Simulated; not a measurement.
# Ag2Hg2As2S6, r2SCAN: a self-consistent calculation at fixed positions

Program: an electronic-structure code (development build), plane waves with its own PAW datasets. The cell matches entry 9000870 of the Crystallography Open Database, at 1.044 times its volume per atom.

## Input

Lengths are in Å, energies in eV and positions fractional. Keys for the starting density, mixing and convergence are left out.

```yaml
crystal:
  lattice:
    - [-7.843536, 0.0, 0.0]
    - [-1.4325, -5.723894, 3.049737]
    - [-1.4325, 5.723894, 3.049737]
  atoms:
    - { symbol: Ag, position: [0.75, 0.9779, 0.0221] }
    - { symbol: Ag, position: [0.25, 0.0221, 0.9779] }
    - { symbol: Hg, position: [0.2109, 0.7083, 0.3415] }
    - { symbol: Hg, position: [0.7109, 0.3415, 0.7083] }
    - { symbol: As, position: [0.7126, 0.6672, 0.3718] }
    - { symbol: As, position: [0.2126, 0.3718, 0.6672] }
    - { symbol: S, position: [0.5786, 0.4229, 0.4407] }
    - { symbol: S, position: [0.0786, 0.4407, 0.4229] }
    - { symbol: S, position: [0.0172, 0.1856, 0.7538] }
    - { symbol: S, position: [0.5172, 0.7538, 0.1856] }
    - { symbol: S, position: [0.5631, 0.0225, 0.7669] }
    - { symbol: S, position: [0.0631, 0.7669, 0.0225] }
kpoints:
  mp_grid: { grid: [3, 4, 4], shift: [0.0, 0.5, 0.5] }
magnetization:
  spin_polarized: false
scf:
  occupations: { method: fermi_dirac }
  lower_state_search: "off"
hamiltonian:
  pseudopotentials: { kind: paw }
  xc: r2scan
basis:
  ecutwfc: 500
```

## Result

- Free energy: -58029.8766 eV per cell, -4835.8230 eV per atom (its zero depends on the PAW datasets)
- Energy extrapolated to zero smearing: -58029.8765 eV per cell
- Valence electrons: 144
- k-points at the start of the run: 16
- Spin: not polarised

Electrons near each atom are the smooth valence density's integral over a sphere (radii in Å: Ag 1.40, Hg 1.40, As 1.40, S 1.32). The spheres may overlap, only waves up to 11 Å⁻¹ are summed, and the values aren't ionic charges.

| Atom | Electrons |
|---|---|
| Ag 1 | 17.97 |
| Ag 2 | 17.97 |
| Hg 3 | 18.55 |
| Hg 4 | 18.55 |
| As 5 | 14.05 |
| As 6 | 14.05 |
| S 7 | 5.35 |
| S 8 | 5.35 |
| S 9 | 5.30 |
| S 10 | 5.30 |
| S 11 | 5.34 |
| S 12 | 5.34 |

Long-wave Fourier components of the smooth valence density, as its integral over the cell times exp(-iG·r), in electrons:

| h k l | d, Å | Re | Im |
|---|---|---|---|
| 0 1 -1 | 5.724 | 2.28 | 0.00 |
| 0 0 1 | 5.383 | 2.40 | 4.52 |
| 0 1 0 | 5.383 | 2.40 | 4.52 |
| 1 0 1 | 5.367 | -4.84 | 1.61 |
| 1 1 0 | 5.367 | 4.84 | -1.61 |
| 1 1 -1 | 4.456 | -6.39 | 3.04 |
| 1 -1 1 | 4.456 | 6.39 | -3.04 |
| 1 0 -1 | 3.676 | 6.23 | 0.40 |
| 1 -1 0 | 3.676 | -6.23 | -0.40 |
| 2 0 1 | 3.661 | -4.35 | 11.3 |
| 2 1 0 | 3.661 | -4.35 | 11.3 |
| 2 0 0 | 3.550 | -57.6 | -34.7 |
| 0 1 -2 | 3.235 | 56.5 | 12.0 |
| 0 2 -1 | 3.235 | 56.5 | -12.0 |

This state isn't known to be the ground state.
